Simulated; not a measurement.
# F4Cd2Ga2, r2SCAN: a self-consistent calculation at fixed positions

Program: an electronic-structure code (development build), plane waves with its own PAW datasets. The cell is a known structure type with other elements put in, at an estimated volume. It was generated, and needn't be a real material.

## Input

Lengths are in Å, energies in eV and positions fractional. Keys for the starting density, mixing and convergence are left out.

```yaml
crystal:
  lattice:
    - [3.170114, 0.0, 0.0]
    - [-1.585057, 2.745403, 0.0]
    - [0.0, 0.0, 12.938618]
  atoms:
    - { symbol: F, position: [0.3333, 0.6667, 0.0804] }
    - { symbol: F, position: [0.6666, 0.3333, 0.5804] }
    - { symbol: F, position: [0.3333, 0.6667, 0.4196] }
    - { symbol: F, position: [0.6667, 0.3334, 0.9196] }
    - { symbol: Cd, position: [0.3333, 0.6667, 0.25] }
    - { symbol: Cd, position: [0.6666, 0.3333, 0.75] }
    - { symbol: Ga, position: [0.0, 0.0, 0.0] }
    - { symbol: Ga, position: [0.0, 0.0, 0.5] }
kpoints:
  mp_grid: { grid: [7, 7, 2], shift: [0.0, 0.0, 0.5] }
magnetization:
  spin_polarized: false
scf:
  occupations: { method: fermi_dirac, width: 0.0109 }
  lower_state_search: "off"
hamiltonian:
  pseudopotentials: { kind: paw }
  xc: r2scan
basis:
  ecutwfc: 500
```

## Result

- Free energy: -27353.1422 eV per cell, -3419.1428 eV per atom (its zero depends on the PAW datasets)
- Energy extrapolated to zero smearing: -27353.1398 eV per cell
- Valence electrons: 94
- k-points at the start of the run: 49
- Spin: not polarised

Electrons near each atom are the smooth valence density's integral over a sphere (radii in Å: F 0.96, Cd 1.40, Ga 1.40). The spheres may overlap, only waves up to 11 Å⁻¹ are summed, and the values aren't ionic charges.

| Atom | Electrons |
|---|---|
| F 1 | 6.80 |
| F 2 | 6.80 |
| F 3 | 6.80 |
| F 4 | 6.80 |
| Cd 5 | 18.74 |
| Cd 6 | 18.74 |
| Ga 7 | 12.19 |
| Ga 8 | 12.19 |

Long-wave Fourier components of the smooth valence density, as its integral over the cell times exp(-iG·r), in electrons:

| h k l | d, Å | Re | Im |
|---|---|---|---|
| 0 0 2 | 6.469 | 1.14 | 0.00 |
| 0 0 4 | 3.235 | 37.4 | 0.00 |
| 0 1 0 | 2.745 | -5.71 | 0.00 |
| 1 0 0 | 2.745 | -5.71 | -0.01 |
| 1 -1 0 | 2.745 | -5.72 | -0.01 |
| 0 1 1 | 2.686 | 30.0 | 0.00 |
| 0 1 -1 | 2.686 | -30.0 | 0.00 |
| 1 0 1 | 2.686 | -30.0 | -0.01 |
| 1 0 -1 | 2.686 | 30.0 | 0.01 |
| 1 -1 1 | 2.686 | 30.0 | 0.01 |
| 1 -1 -1 | 2.686 | -30.0 | -0.01 |
| 0 1 2 | 2.527 | 23.0 | 0.00 |
| 0 1 -2 | 2.527 | 23.0 | 0.00 |
| 1 0 2 | 2.527 | 23.0 | 0.01 |

This state isn't known to be the ground state.
